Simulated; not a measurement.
# Se4HgIn2, PBE: a self-consistent calculation at fixed positions

Program: an electronic-structure code (development build), plane waves with its own PAW datasets. The cell is disordered. It was generated, and needn't be a real material.

## Input

Lengths are in Å, energies in eV and positions fractional. Keys for the starting density, mixing and convergence are left out.

```yaml
crystal:
  lattice:
    - [6.230619, 0.086992, 0.236358]
    - [0.090586, 5.676333, -0.987051]
    - [-0.016857, 0.274027, 5.680548]
  atoms:
    - { symbol: Se, position: [0.749374, 0.441691, 0.416565] }
    - { symbol: Se, position: [0.275593, 0.90386, 0.795847] }
    - { symbol: Se, position: [0.915273, 0.385143, 0.895959] }
    - { symbol: Se, position: [0.041208, 0.794363, 0.237118] }
    - { symbol: Hg, position: [0.770509, 0.875921, 0.79055] }
    - { symbol: In, position: [0.521747, 0.941366, 0.306078] }
    - { symbol: In, position: [0.403665, 0.409187, 0.022454] }
kpoints:
  mp_grid: { grid: [3, 3, 3], shift: [0.0, 0.5, 0.5] }
magnetization:
  spin_polarized: false
scf:
  occupations: { method: methfessel_paxton, width: 0.059 }
  lower_state_search: "off"
hamiltonian:
  pseudopotentials: { kind: paw }
  xc: pbe
basis:
  ecutwfc: 420
```

## Result

- Free energy: -46884.1483 eV per cell, -6697.7355 eV per atom (its zero depends on the PAW datasets)
- Energy extrapolated to zero smearing: -46884.1483 eV per cell
- Valence electrons: 110
- k-points at the start of the run: 14
- Spin: not polarised

Electrons near each atom are the smooth valence density's integral over a sphere (radii in Å: Se 1.40, Hg 1.40, In 1.40). The spheres may overlap, only waves up to 11 Å⁻¹ are summed, and the values aren't ionic charges.

| Atom | Electrons |
|---|---|
| Se 1 | 14.69 |
| Se 2 | 14.72 |
| Se 3 | 14.67 |
| Se 4 | 14.68 |
| Hg 5 | 18.46 |
| In 6 | 11.26 |
| In 7 | 11.26 |

Long-wave Fourier components of the smooth valence density, as the integral over the cell of the density times exp(-iG·r), in electrons:

| h k l | d, Å | Re | Im |
|---|---|---|---|
| 1 0 0 | 6.229 | 6.14 | 16.5 |
| 0 1 0 | 5.716 | 5.01 | 17.4 |
| 0 0 1 | 5.639 | 15.4 | 6.08 |
| 0 1 -1 | 4.290 | -2.28 | -13.6 |
| 1 1 0 | 4.271 | -2.14 | -5.99 |
| 1 0 1 | 4.264 | 2.30 | -7.60 |
| 1 -1 0 | 4.155 | -12.5 | -17.2 |
| 1 0 -1 | 4.102 | 8.10 | -15.7 |
| 0 1 1 | 3.785 | -1.71 | 6.86 |
| 1 -1 1 | 3.548 | -9.18 | 12.4 |
| 1 1 -1 | 3.519 | -11.1 | 16.2 |
| 1 1 1 | 3.300 | 9.22 | 2.86 |
| 1 -1 -1 | 3.173 | 19.3 | 5.50 |
| 2 0 0 | 3.115 | -8.91 | 16.0 |

This state isn't known to be the ground state.
